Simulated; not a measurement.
# Tl4S4Se, r2SCAN: a self-consistent calculation at fixed positions

Program: an electronic-structure code (development build), plane waves with its own PAW datasets. The cell is a crystal's, with a point defect. It was generated, and needn't be a real material.

## Input

Lengths are in Å, energies in eV and positions fractional. Keys for the starting density, mixing and convergence are left out.

```yaml
crystal:
  lattice:
    - [-4.059843, 4.030233, 3.517292]
    - [4.069541, -4.049933, 3.550953]
    - [4.048291, 4.038381, -3.539848]
  atoms:
    - { symbol: Tl, position: [0.737144, 0.227608, 0.48222] }
    - { symbol: Tl, position: [0.24949, 0.749454, 0.503816] }
    - { symbol: Tl, position: [0.231604, 0.236388, 0.993689] }
    - { symbol: Tl, position: [0.722794, 0.73386, 0.99924] }
    - { symbol: S, position: [0.681063, 0.173314, 0.85742] }
    - { symbol: S, position: [0.159964, 0.303207, 0.497819] }
    - { symbol: S, position: [0.336349, 0.829879, 0.144515] }
    - { symbol: S, position: [0.817903, 0.657738, 0.497313] }
    - { symbol: Se, position: [0.798286, 0.495377, 0.196722] }
kpoints:
  mp_grid: { grid: [4, 4, 3], shift: [0.5, 0.5, 0.0] }
magnetization:
  spin_polarized: false
scf:
  occupations: { method: fermi_dirac }
  lower_state_search: "off"
hamiltonian:
  pseudopotentials: { kind: paw }
  xc: r2scan
basis:
  ecutwfc: 500
```

## Result

- Free energy: -54933.3438 eV per cell, -6103.7049 eV per atom (its zero depends on the PAW datasets)
- Energy extrapolated to zero smearing: -54933.2955 eV per cell
- Valence electrons: 92
- k-points at the start of the run: 24
- Spin: not polarised

Electrons near each atom are the smooth valence density's integral over a sphere (radii in Å: Tl 1.40, S 1.32, Se 1.40). The spheres may overlap, only waves up to 11 Å⁻¹ are summed, and the values aren't ionic charges.

| Atom | Electrons |
|---|---|
| Tl 1 | 11.29 |
| Tl 2 | 11.32 |
| Tl 3 | 11.16 |
| Tl 4 | 11.29 |
| S 5 | 5.27 |
| S 6 | 5.15 |
| S 7 | 5.19 |
| S 8 | 5.71 |
| Se 9 | 15.89 |

Long-wave Fourier components of the smooth valence density, as its integral over the cell times exp(-iG·r), in electrons:

| h k l | d, Å | Re | Im |
|---|---|---|---|
| 1 -1 0 | 5.731 | -8.67 | -11.4 |
| 0 0 1 | 5.715 | 1.13 | -14.0 |
| 0 1 0 | 5.338 | -12.3 | -0.86 |
| 0 1 -1 | 5.331 | -4.32 | -12.7 |
| 1 0 -1 | 5.324 | -13.3 | 7.80 |
| 1 0 0 | 5.302 | 2.81 | 13.6 |
| 1 -1 -1 | 4.059 | 36.3 | -8.28 |
| 1 -1 1 | 4.034 | 13.5 | 1.91 |
| 1 1 -1 | 3.534 | -8.63 | -10.5 |
| 1 -2 0 | 3.236 | -5.82 | 12.0 |
| 1 -2 1 | 3.228 | 19.8 | -1.23 |
| 1 0 -2 | 3.223 | -0.44 | -6.56 |
| 0 1 1 | 3.223 | 2.58 | 10.7 |
| 2 -1 -1 | 3.223 | 1.07 | 6.49 |

This state isn't known to be the ground state.
